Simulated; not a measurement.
# SnTl2As2S6, r2SCAN with spin-orbit coupling: a self-consistent calculation at fixed positions

Program: an electronic-structure code (development build), plane waves with its own PAW datasets. The cell matches entry 9012866 of the Crystallography Open Database, at 0.975 times its volume per atom.

## Input

Lengths are in Å, energies in eV and positions fractional. Keys for the starting density, mixing and convergence are left out.

```yaml
crystal:
  lattice:
    - [6.62431, 0.0, 0.0]
    - [-3.312155, 5.736821, 0.0]
    - [0.0, 0.0, 7.104275]
  atoms:
    - { symbol: Sn, position: [0.0, 0.0, 0.0] }
    - { symbol: Tl, position: [0.33333, 0.66667, 0.3823] }
    - { symbol: Tl, position: [0.66667, 0.33333, 0.6177] }
    - { symbol: As, position: [0.33333, 0.66667, 0.9266] }
    - { symbol: As, position: [0.66667, 0.33333, 0.0734] }
    - { symbol: S, position: [0.2051, 0.3346, 0.7684] }
    - { symbol: S, position: [0.6654, 0.8705, 0.7684] }
    - { symbol: S, position: [0.1295, 0.7949, 0.7684] }
    - { symbol: S, position: [0.7949, 0.6654, 0.2316] }
    - { symbol: S, position: [0.3346, 0.1295, 0.2316] }
    - { symbol: S, position: [0.8705, 0.2051, 0.2316] }
kpoints:
  mp_grid: { grid: [3, 3, 3], shift: [0.0, 0.0, 0.5] }
magnetization:
  noncollinear: true
  spin_orbit: true
scf:
  occupations: { method: fermi_dirac }
hamiltonian:
  pseudopotentials: { kind: paw_fr }
  xc: r2scan
basis:
  ecutwfc: 500
```

## Result

- Free energy: -44039.9353 eV per cell, -4003.6305 eV per atom (its zero depends on the PAW datasets)
- Energy extrapolated to zero smearing: -44039.9351 eV per cell
- Valence electrons: 106
- k-points at the start of the run: 8
- Spin: spinor wavefunctions, with every site's spin moment under 0.01 μB

Electrons near each atom are the smooth valence density's integral over a sphere (radii in Å: Sn 1.40, Tl 1.40, As 1.40, S 1.32). The spheres may overlap, only waves up to 11 Å⁻¹ are summed, and the values aren't ionic charges.

| Atom | Electrons |
|---|---|
| Sn 1 | 12.26 |
| Tl 2 | 11.15 |
| Tl 3 | 11.15 |
| As 4 | 14.27 |
| As 5 | 14.27 |
| S 6 | 5.38 |
| S 7 | 5.38 |
| S 8 | 5.38 |
| S 9 | 5.38 |
| S 10 | 5.38 |
| S 11 | 5.38 |

Long-wave Fourier components of the smooth valence density, as its integral over the cell times exp(-iG·r), in electrons:

| h k l | d, Å | Re | Im |
|---|---|---|---|
| 0 0 1 | 7.104 | 23.6 | 0.00 |
| 1 0 0 | 5.737 | -7.70 | 0.00 |
| 1 -1 0 | 5.737 | -7.70 | 0.00 |
| 0 1 0 | 5.737 | -7.70 | 0.00 |
| 1 0 1 | 4.463 | 12.1 | 0.00 |
| 1 0 -1 | 4.463 | 1.99 | 0.00 |
| 1 -1 1 | 4.463 | 1.99 | 0.00 |
| 1 -1 -1 | 4.463 | 12.1 | 0.00 |
| 0 1 1 | 4.463 | 1.99 | 0.00 |
| 0 1 -1 | 4.463 | 12.1 | 0.00 |
| 0 0 2 | 3.552 | 4.36 | 0.00 |
| 2 -1 0 | 3.312 | 38.4 | 0.00 |
| 1 1 0 | 3.312 | 38.4 | 0.00 |
| 1 -2 0 | 3.312 | 38.4 | 0.00 |

This state isn't known to be the ground state.
